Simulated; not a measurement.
# Ga8Sc2, a composed functional: a self-consistent calculation at fixed positions

Program: an electronic-structure code (development build), plane waves with its own PAW datasets. The cell is a known structure type with other elements put in, at an estimated volume. It was generated, and needn't be a real material.

## Input

Lengths are in Å, energies in eV and positions fractional. Keys for the starting density, mixing and convergence are left out.

```yaml
crystal:
  lattice:
    - [0.0, 6.156626, 0.0]
    - [4.287126, 0.0, 0.0]
    - [2.143563, 3.078313, -6.691537]
  atoms:
    - { symbol: Ga, position: [0.144, 0.894, 0.212] }
    - { symbol: Ga, position: [0.856, 0.106, 0.788] }
    - { symbol: Ga, position: [0.272, 0.3, 0.4] }
    - { symbol: Ga, position: [0.828, 0.3, 0.4] }
    - { symbol: Ga, position: [0.728, 0.7, 0.6] }
    - { symbol: Ga, position: [0.172, 0.7, 0.6] }
    - { symbol: Sc, position: [0.364, 0.114, 0.772] }
    - { symbol: Sc, position: [0.636, 0.886, 0.228] }
    - { symbol: Ga, position: [0.5, 0.5, 0.0] }
    - { symbol: Ga, position: [0.0, 0.5, 0.0] }
kpoints:
  mp_grid: { grid: [3, 5, 3], shift: [0.0, 0.5, 0.5] }
magnetization:
  spin_polarized: false
scf:
  occupations: { method: fermi_dirac }
  lower_state_search: "off"
hamiltonian:
  pseudopotentials: { kind: paw }
  xc: { exchange: { slater: 0.58, pbe: 0.42 }, correlation: lda }
basis:
  ecutwfc: 420
```

## Result

- Free energy: -34265.8831 eV per cell, -3426.5883 eV per atom (its zero depends on the PAW datasets)
- Energy extrapolated to zero smearing: -34265.8159 eV per cell
- Valence electrons: 126
- k-points at the start of the run: 16
- Spin: not polarised

Electrons near each atom are the smooth valence density's integral over a sphere (radii in Å: Ga 1.40, Sc 1.40). The spheres may overlap, only waves up to 11 Å⁻¹ are summed, and the values aren't ionic charges.

| Atom | Electrons |
|---|---|
| Ga 1 | 11.99 |
| Ga 2 | 11.99 |
| Ga 3 | 12.22 |
| Ga 4 | 12.22 |
| Ga 5 | 12.22 |
| Ga 6 | 12.22 |
| Sc 7 | 9.51 |
| Sc 8 | 9.51 |
| Ga 9 | 12.03 |
| Ga 10 | 12.03 |

Long-wave Fourier components of the smooth valence density, as its integral over the cell times exp(-iG·r), in electrons:

| h k l | d, Å | Re | Im |
|---|---|---|---|
| 0 0 1 | 6.691 | -6.45 | 0.00 |
| 1 0 0 | 5.593 | 9.93 | 0.00 |
| 1 0 1 | 5.593 | -9.93 | 0.00 |
| 0 1 0 | 4.083 | -5.60 | 0.00 |
| 0 1 1 | 4.083 | -5.59 | 0.00 |
| 1 0 2 | 3.612 | -1.84 | 0.00 |
| 1 0 -1 | 3.612 | 1.84 | 0.00 |
| 0 0 2 | 3.346 | 0.86 | 0.00 |
| 1 1 0 | 3.114 | 1.34 | 0.00 |
| 1 1 2 | 3.114 | -1.34 | 0.00 |
| 1 -1 1 | 3.114 | -1.34 | 0.00 |
| 1 -1 -1 | 3.114 | 1.34 | 0.00 |
| 0 1 2 | 3.091 | -3.22 | 0.00 |
| 0 1 -1 | 3.091 | -3.22 | 0.00 |

This state isn't known to be the ground state.
